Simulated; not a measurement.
# Nb3Si6, PBE: a self-consistent calculation at fixed positions

Program: an electronic-structure code (development build), plane waves with its own PAW datasets. The cell is strained, with displaced atoms. It was generated, and needn't be a real material.

## Input

Lengths are in Å, energies in eV and positions fractional. Keys for the starting density, mixing and convergence are left out.

```yaml
crystal:
  lattice:
    - [4.825705, 0.09026, 0.034627]
    - [-2.334685, 4.123, 0.013873]
    - [0.047367, 0.04926, 6.647509]
  atoms:
    - { symbol: Nb, position: [0.489175, 0.026439, 0.519221] }
    - { symbol: Nb, position: [0.432873, 0.466938, 0.812839] }
    - { symbol: Nb, position: [0.963644, 0.443358, 0.159057] }
    - { symbol: Si, position: [0.217542, 0.331196, 0.506895] }
    - { symbol: Si, position: [0.847945, 0.203799, 0.855945] }
    - { symbol: Si, position: [0.711806, 0.877829, 0.150801] }
    - { symbol: Si, position: [0.781177, 0.669831, 0.521617] }
    - { symbol: Si, position: [0.123294, 0.786589, 0.788408] }
    - { symbol: Si, position: [0.3396, 0.23214, 0.157706] }
kpoints:
  mp_grid: { grid: [4, 4, 3], shift: [0.5, 0.0, 0.5] }
magnetization:
  spin_polarized: false
scf:
  occupations: { method: methfessel_paxton, width: 0.0482 }
  lower_state_search: "off"
hamiltonian:
  pseudopotentials: { kind: paw }
  xc: pbe
basis:
  ecutwfc: 420
```

## Result

- Free energy: -17471.7355 eV per cell, -1941.3039 eV per atom (its zero depends on the PAW datasets)
- Energy extrapolated to zero smearing: -17471.7358 eV per cell
- Valence electrons: 63
- k-points at the start of the run: 24
- Spin: not polarised

Electrons near each atom are the smooth valence density's integral over a sphere (radii in Å: Nb 1.40, Si 1.40). The spheres may overlap, only waves up to 11 Å⁻¹ are summed, and the values aren't ionic charges.

| Atom | Electrons |
|---|---|
| Nb 1 | 11.69 |
| Nb 2 | 11.94 |
| Nb 3 | 11.78 |
| Si 4 | 4.00 |
| Si 5 | 3.97 |
| Si 6 | 3.62 |
| Si 7 | 3.79 |
| Si 8 | 3.80 |
| Si 9 | 3.66 |

Long-wave Fourier components of the smooth valence density, as its integral over the cell times exp(-iG·r), in electrons:

| h k l | d, Å | Re | Im |
|---|---|---|---|
| 0 0 1 | 6.646 | -0.77 | 3.20 |
| 1 0 0 | 4.243 | -6.65 | -1.85 |
| 0 1 0 | 4.166 | -7.69 | -7.29 |
| 1 -1 0 | 4.108 | -5.48 | 1.39 |
| 1 0 1 | 3.609 | 13.9 | -10.6 |
| 0 1 1 | 3.553 | -13.9 | -2.22 |
| 1 0 -1 | 3.545 | 4.21 | 12.6 |
| 0 1 -1 | 3.507 | -10.7 | -1.16 |
| 1 -1 1 | 3.502 | 4.57 | 13.7 |
| 1 -1 -1 | 3.487 | 4.06 | -6.13 |
| 0 0 2 | 3.323 | -0.97 | -4.53 |
| 1 0 2 | 2.642 | -1.60 | -5.35 |
| 0 1 2 | 2.616 | 9.74 | -0.23 |
| 1 0 -2 | 2.592 | -6.85 | 7.41 |

This state isn't known to be the ground state.
